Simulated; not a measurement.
# Ce4Sb4Au4, PBE: a self-consistent calculation at fixed positions

Program: an electronic-structure code (development build), plane waves with its own PAW datasets. The cell is a slab in vacuum. It was generated, and needn't be a real material.

## Input

Lengths are in Å, energies in eV and positions fractional. Keys for the starting density, mixing and convergence are left out.

```yaml
crystal:
  lattice:
    - [4.529751, 0.0, 0.0]
    - [-0.093295, 16.348573, 0.0]
    - [0.0, 0.0, 16.189613]
  atoms:
    - { symbol: Ce, position: [0.901893, 0.998925, 0.041554] }
    - { symbol: Ce, position: [0.932718, 0.497795, 0.03847] }
    - { symbol: Sb, position: [0.403003, 0.113821, 0.111242] }
    - { symbol: Sb, position: [0.891749, 0.609172, 0.193581] }
    - { symbol: Sb, position: [0.433574, 0.389766, 0.122967] }
    - { symbol: Sb, position: [0.890847, 0.882409, 0.192208] }
    - { symbol: Au, position: [0.928144, 0.151175, 0.19721] }
    - { symbol: Au, position: [0.394686, 0.655612, 0.113666] }
    - { symbol: Au, position: [0.898457, 0.341852, 0.198792] }
    - { symbol: Au, position: [0.408152, 0.840326, 0.115521] }
    - { symbol: Ce, position: [0.895065, 0.240566, 0.037405] }
    - { symbol: Ce, position: [0.898887, 0.758203, 0.032764] }
kpoints:
  mp_grid: { grid: [4, 2, 1], shift: [0.5, 0.0, 0.0] }
magnetization:
  spin_polarized: false
scf:
  occupations: { method: fermi_dirac }
  lower_state_search: "off"
hamiltonian:
  pseudopotentials: { kind: paw }
  xc: pbe
basis:
  ecutwfc: 420
```

## Result

- Free energy: -104835.8451 eV per cell, -8736.3204 eV per atom (its zero depends on the PAW datasets)
- Energy extrapolated to zero smearing: -104835.1010 eV per cell
- Valence electrons: 184
- k-points at the start of the run: 4
- Spin: not polarised

Electrons near each atom are the smooth valence density's integral over a sphere (radii in Å: Ce 1.40, Sb 1.40, Au 1.40). The spheres may overlap, only waves up to 11 Å⁻¹ are summed, and the values aren't ionic charges.

| Atom | Electrons |
|---|---|
| Ce 1 | 9.31 |
| Ce 2 | 9.30 |
| Sb 3 | 13.21 |
| Sb 4 | 13.07 |
| Sb 5 | 13.17 |
| Sb 6 | 13.14 |
| Au 7 | 17.79 |
| Au 8 | 17.85 |
| Au 9 | 17.80 |
| Au 10 | 17.93 |
| Ce 11 | 9.29 |
| Ce 12 | 9.33 |

Long-wave Fourier components of the smooth valence density, as the integral over the cell of the density times exp(-iG·r), in electrons:

| h k l | d, Å | Re | Im |
|---|---|---|---|
| 0 1 0 | 16.349 | 0.85 | 0.53 |
| 0 0 1 | 16.190 | 117 | -118 |
| 0 1 1 | 11.504 | -2.24 | 6.50 |
| 0 1 -1 | 11.504 | 5.04 | 5.80 |
| 0 2 0 | 8.174 | -18.4 | -0.56 |
| 0 0 2 | 8.095 | -5.10 | -121 |
| 0 2 1 | 7.297 | -9.58 | 12.9 |
| 0 2 -1 | 7.297 | -10.1 | -15.0 |
| 0 1 2 | 7.254 | 7.23 | 11.3 |
| 0 1 -2 | 7.254 | -2.98 | 12.2 |
| 0 2 2 | 5.752 | 4.62 | 11.0 |
| 0 2 -2 | 5.752 | 5.47 | -14.6 |
| 0 3 0 | 5.449 | -4.98 | -2.40 |
| 0 0 3 | 5.396 | -55.5 | -40.2 |

This state isn't known to be the ground state. Spin polarisation was switched off, and a magnetic state may lie much lower.
